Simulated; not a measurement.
# NaBeSi3, a composed functional: a self-consistent calculation at fixed positions

Program: an electronic-structure code (development build), plane waves with its own PAW datasets. The cell is a known structure type with other elements put in, at an estimated volume, with no exact symmetry. It was generated, and needn't be a real material.

## Input

Lengths are in Å, energies in eV and positions fractional. Keys for the starting density, mixing and convergence are left out.

```yaml
crystal:
  lattice:
    - [3.85542074, -0.01198934, -0.00361683]
    - [-0.01198934, 3.83285603, -0.02275587]
    - [-0.00361683, -0.02275587, 3.83253339]
  atoms:
    - { symbol: Na, position: [0.510161, 0.51115, 0.474909] }
    - { symbol: Be, position: [0.971872, 0.020097, 0.989735] }
    - { symbol: Si, position: [0.001046, 0.974558, 0.488752] }
    - { symbol: Si, position: [0.500034, 0.988742, 0.985985] }
    - { symbol: Si, position: [0.036562, 0.522425, 0.962519] }
kpoints:
  mp_grid: { grid: [5, 5, 5], shift: [0.0, 0.0, 0.0] }
magnetization:
  spin_polarized: false
scf:
  occupations: { method: cold, width: 0.0604 }
  lower_state_search: "off"
hamiltonian:
  pseudopotentials: { kind: paw }
  xc: { exchange: { pbe: 0.7, rpw86: 0.3 }, correlation: pbe }
basis:
  ecutwfc: 420
```

## Result

- Free energy: -3493.6521 eV per cell, -698.7304 eV per atom (its zero depends on the PAW datasets)
- Energy extrapolated to zero smearing: -3493.6524 eV per cell
- Valence electrons: 23
- k-points at the start of the run: 63
- Spin: not polarised

Electrons near each atom are the smooth valence density's integral over a sphere (radii in Å: Na 1.40, Be 1.31, Si 1.40). The spheres may overlap, only waves up to 11 Å⁻¹ are summed, and the values aren't ionic charges.

| Atom | Electrons |
|---|---|
| Na 1 | 8.90 |
| Be 2 | 4.02 |
| Si 3 | 3.93 |
| Si 4 | 3.93 |
| Si 5 | 3.94 |

Long-wave Fourier components of the smooth valence density, as its integral over the cell times exp(-iG·r), in electrons:

| h k l | d, Å | Re | Im |
|---|---|---|---|
| 1 0 0 | 3.855 | -4.36 | 0.22 |
| 0 1 0 | 3.833 | -4.32 | 1.08 |
| 0 0 1 | 3.832 | -4.27 | -0.60 |
| 1 -1 0 | 2.727 | 6.11 | 0.24 |
| 0 1 -1 | 2.726 | 6.04 | -1.33 |
| 1 0 -1 | 2.721 | 5.88 | -1.54 |
| 1 0 1 | 2.715 | 6.08 | 0.64 |
| 1 1 0 | 2.710 | 6.15 | -0.44 |
| 0 1 1 | 2.694 | 6.10 | 0.40 |
| 1 -1 1 | 2.229 | -6.12 | -0.81 |
| 1 1 -1 | 2.223 | -5.84 | 1.77 |
| 1 -1 -1 | 2.214 | -6.04 | 1.14 |
| 1 1 1 | 2.202 | -6.05 | -0.14 |
| 2 0 0 | 1.928 | 5.09 | -0.56 |

This state isn't known to be the ground state.
